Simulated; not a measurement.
# La4Si4, PBE: a self-consistent calculation at fixed positions

Program: an electronic-structure code (development build), plane waves with its own PAW datasets. The cell matches entry 2310388 of the Crystallography Open Database, at 1.018 times its volume per atom.

## Input

Lengths are in Å, energies in eV and positions fractional. Keys for the starting density, mixing and convergence are left out.

```yaml
crystal:
  lattice:
    - [8.43015, 0.0, 0.0]
    - [0.0, 4.013878, 0.0]
    - [0.0, 0.0, 6.056027]
  atoms:
    - { symbol: La, position: [0.1801, 0.25, 0.1136] }
    - { symbol: La, position: [0.3199, 0.75, 0.6136] }
    - { symbol: La, position: [0.6801, 0.25, 0.3864] }
    - { symbol: La, position: [0.8199, 0.75, 0.8864] }
    - { symbol: Si, position: [0.0303, 0.25, 0.6087] }
    - { symbol: Si, position: [0.4697, 0.75, 0.1087] }
    - { symbol: Si, position: [0.5303, 0.25, 0.8913] }
    - { symbol: Si, position: [0.9697, 0.75, 0.3913] }
kpoints:
  mp_grid: { grid: [2, 5, 3], shift: [0.0, 0.5, 0.5] }
magnetization:
  spin_polarized: false
scf:
  occupations: { method: fermi_dirac }
  lower_state_search: "off"
hamiltonian:
  pseudopotentials: { kind: paw }
  xc: pbe
basis:
  ecutwfc: 420
```

## Result

- Free energy: -27549.5471 eV per cell, -3443.6934 eV per atom (its zero depends on the PAW datasets)
- Energy extrapolated to zero smearing: -27549.4267 eV per cell
- Valence electrons: 60
- k-points at the start of the run: 12
- Spin: not polarised

Electrons near each atom are the smooth valence density's integral over a sphere (radii in Å: La 1.40, Si 1.40). The spheres may overlap, only waves up to 11 Å⁻¹ are summed, and the values aren't ionic charges.

| Atom | Electrons |
|---|---|
| La 1 | 8.24 |
| La 2 | 8.24 |
| La 3 | 8.24 |
| La 4 | 8.24 |
| Si 5 | 3.38 |
| Si 6 | 3.38 |
| Si 7 | 3.38 |
| Si 8 | 3.38 |

Long-wave Fourier components of the smooth valence density, as its integral over the cell times exp(-iG·r), in electrons:

| h k l | d, Å | Re | Im |
|---|---|---|---|
| 1 0 1 | 4.918 | 1.51 | 0.00 |
| 1 0 -1 | 4.918 | 1.51 | 0.00 |
| 2 0 0 | 4.215 | -8.15 | 0.00 |
| 2 0 1 | 3.460 | -8.59 | 0.00 |
| 2 0 -1 | 3.460 | 8.59 | 0.00 |
| 0 1 1 | 3.346 | -8.55 | 0.00 |
| 0 1 -1 | 3.346 | 8.55 | 0.00 |
| 1 1 1 | 3.110 | -10.8 | 0.00 |
| 1 1 -1 | 3.110 | -10.8 | 0.00 |
| 1 -1 1 | 3.110 | 10.8 | 0.00 |
| 1 -1 -1 | 3.110 | 10.8 | 0.00 |
| 0 0 2 | 3.028 | 2.94 | 0.00 |
| 2 1 0 | 2.907 | -13.0 | 0.00 |
| 2 -1 0 | 2.907 | 13.0 | 0.00 |

This state isn't known to be the ground state.
